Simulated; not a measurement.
# O8Ge4, revPBE: a self-consistent calculation at fixed positions

Program: an electronic-structure code (development build), plane waves with its own PAW datasets. The cell matches entry 1525833 of the Crystallography Open Database, at 1.024 times its volume per atom.

## Input

Lengths are in Å, energies in eV and positions fractional. Keys for the starting density, mixing and convergence are left out.

```yaml
crystal:
  lattice:
    - [4.61532022, 0.0, 0.0]
    - [0.0, 4.12790564, 0.0]
    - [0.0, 0.0, 5.12813358]
  atoms:
    - { symbol: O, position: [0.2394, 0.892, 0.4221] }
    - { symbol: O, position: [0.2606, 0.608, 0.9221] }
    - { symbol: O, position: [0.7394, 0.608, 0.5779] }
    - { symbol: O, position: [0.7606, 0.892, 0.0779] }
    - { symbol: O, position: [0.7606, 0.108, 0.5779] }
    - { symbol: O, position: [0.7394, 0.392, 0.0779] }
    - { symbol: O, position: [0.2606, 0.392, 0.4221] }
    - { symbol: O, position: [0.2394, 0.108, 0.9221] }
    - { symbol: Ge, position: [0.5, 0.6613, 0.25] }
    - { symbol: Ge, position: [0.0, 0.8387, 0.75] }
    - { symbol: Ge, position: [0.5, 0.3387, 0.75] }
    - { symbol: Ge, position: [0.0, 0.1613, 0.25] }
kpoints:
  mp_grid: { grid: [4, 4, 4], shift: [0.0, 0.5, 0.5] }
magnetization:
  spin_polarized: false
scf:
  occupations: { method: fermi_dirac }
  lower_state_search: "off"
hamiltonian:
  pseudopotentials: { kind: paw }
  xc: revpbe
basis:
  ecutwfc: 420
```

## Result

- Free energy: -21731.7807 eV per cell, -1810.9817 eV per atom (its zero depends on the PAW datasets)
- Energy extrapolated to zero smearing: -21731.7782 eV per cell
- Valence electrons: 104
- k-points at the start of the run: 12
- Spin: not polarised

Electrons near each atom are the smooth valence density's integral over a sphere (radii in Å: O 0.95, Ge 1.40). The spheres may overlap, only waves up to 11 Å⁻¹ are summed, and the values aren't ionic charges.

| Atom | Electrons |
|---|---|
| O 1 | 5.97 |
| O 2 | 5.97 |
| O 3 | 5.97 |
| O 4 | 5.97 |
| O 5 | 5.97 |
| O 6 | 5.97 |
| O 7 | 5.97 |
| O 8 | 5.97 |
| Ge 9 | 15.16 |
| Ge 10 | 15.16 |
| Ge 11 | 15.16 |
| Ge 12 | 15.16 |

Long-wave Fourier components of the smooth valence density, as the integral over the cell of the density times exp(-iG·r), in electrons:

| h k l | d, Å | Re | Im |
|---|---|---|---|
| 1 1 0 | 3.077 | 22.2 | 0.00 |
| 1 -1 0 | 3.077 | 22.2 | 0.00 |
| 1 1 1 | 2.638 | -29.2 | 0.00 |
| 1 1 -1 | 2.638 | 29.2 | 0.00 |
| 1 -1 1 | 2.638 | 29.2 | 0.00 |
| 1 -1 -1 | 2.638 | -29.2 | 0.00 |
| 0 0 2 | 2.564 | -16.7 | 0.00 |
| 2 0 0 | 2.308 | 3.33 | 0.00 |
| 1 0 2 | 2.241 | 23.8 | 0.00 |
| 1 0 -2 | 2.241 | -23.8 | 0.00 |
| 0 2 0 | 2.064 | -7.75 | 0.00 |
| 1 1 2 | 1.970 | -14.9 | 0.00 |
| 1 1 -2 | 1.970 | -14.9 | 0.00 |
| 1 -1 2 | 1.970 | -14.9 | 0.00 |

This state isn't known to be the ground state.
